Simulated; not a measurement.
# C3Nd2, PBE: a self-consistent calculation at fixed positions

Program: an electronic-structure code (development build), plane waves with its own PAW datasets. The cell is a crystal's, with a point defect. It was generated, and needn't be a real material.

## Input

Lengths are in Å, energies in eV and positions fractional. Keys for the starting density, mixing and convergence are left out.

```yaml
crystal:
  lattice:
    - [-1.971314, 5.721508, 3.27335]
    - [3.817301, -0.037417, -0.007817]
    - [1.89648, 1.862476, -3.237932]
  atoms:
    - { symbol: C, position: [0.687992, 0.381781, 0.879579] }
    - { symbol: C, position: [0.287387, 0.58523, 0.099291] }
    - { symbol: C, position: [0.814579, 0.603991, 0.576127] }
    - { symbol: Nd, position: [0.01517, 0.983035, 0.990646] }
    - { symbol: Nd, position: [0.509713, 0.994016, 0.522037] }
kpoints:
  mp_grid: { grid: [3, 6, 5], shift: [0.0, 0.5, 0.0] }
magnetization:
  spin_polarized: false
scf:
  occupations: { method: fermi_dirac }
  lower_state_search: "off"
hamiltonian:
  pseudopotentials: { kind: paw }
  xc: pbe
basis:
  ecutwfc: 420
```

## Result

- Free energy: -15411.0832 eV per cell, -3082.2166 eV per atom (its zero depends on the PAW datasets)
- Energy extrapolated to zero smearing: -15410.5932 eV per cell
- Valence electrons: 40
- k-points at the start of the run: 45
- Spin: not polarised

Electrons near each atom are the smooth valence density's integral over a sphere (radii in Å: C 1.06, Nd 1.40). The spheres may overlap, only waves up to 11 Å⁻¹ are summed, and the values aren't ionic charges.

| Atom | Electrons |
|---|---|
| C 1 | 3.96 |
| C 2 | 3.38 |
| C 3 | 3.96 |
| Nd 4 | 11.46 |
| Nd 5 | 11.47 |

Long-wave Fourier components of the smooth valence density, as its integral over the cell times exp(-iG·r), in electrons:

| h k l | d, Å | Re | Im |
|---|---|---|---|
| 1 0 0 | 6.572 | -0.86 | 2.67 |
| 0 0 1 | 3.741 | 2.09 | 3.06 |
| 1 -1 0 | 3.316 | -1.20 | -3.23 |
| 1 -1 -1 | 3.295 | 8.18 | 0.81 |
| 2 0 0 | 3.286 | 8.42 | -1.03 |
| 0 1 0 | 3.284 | 8.27 | 2.24 |
| 0 1 1 | 3.273 | -0.21 | -0.58 |
| 1 0 1 | 3.260 | 7.96 | -4.03 |
| 1 0 -1 | 3.243 | 16.0 | -3.15 |
| 2 -1 0 | 2.717 | 17.4 | -2.67 |
| 2 -1 -1 | 2.700 | 0.81 | -2.44 |
| 1 1 0 | 2.665 | 1.45 | -0.07 |
| 1 1 1 | 2.664 | 16.9 | 0.59 |
| 2 0 1 | 2.477 | -0.22 | -1.38 |

This state isn't known to be the ground state.
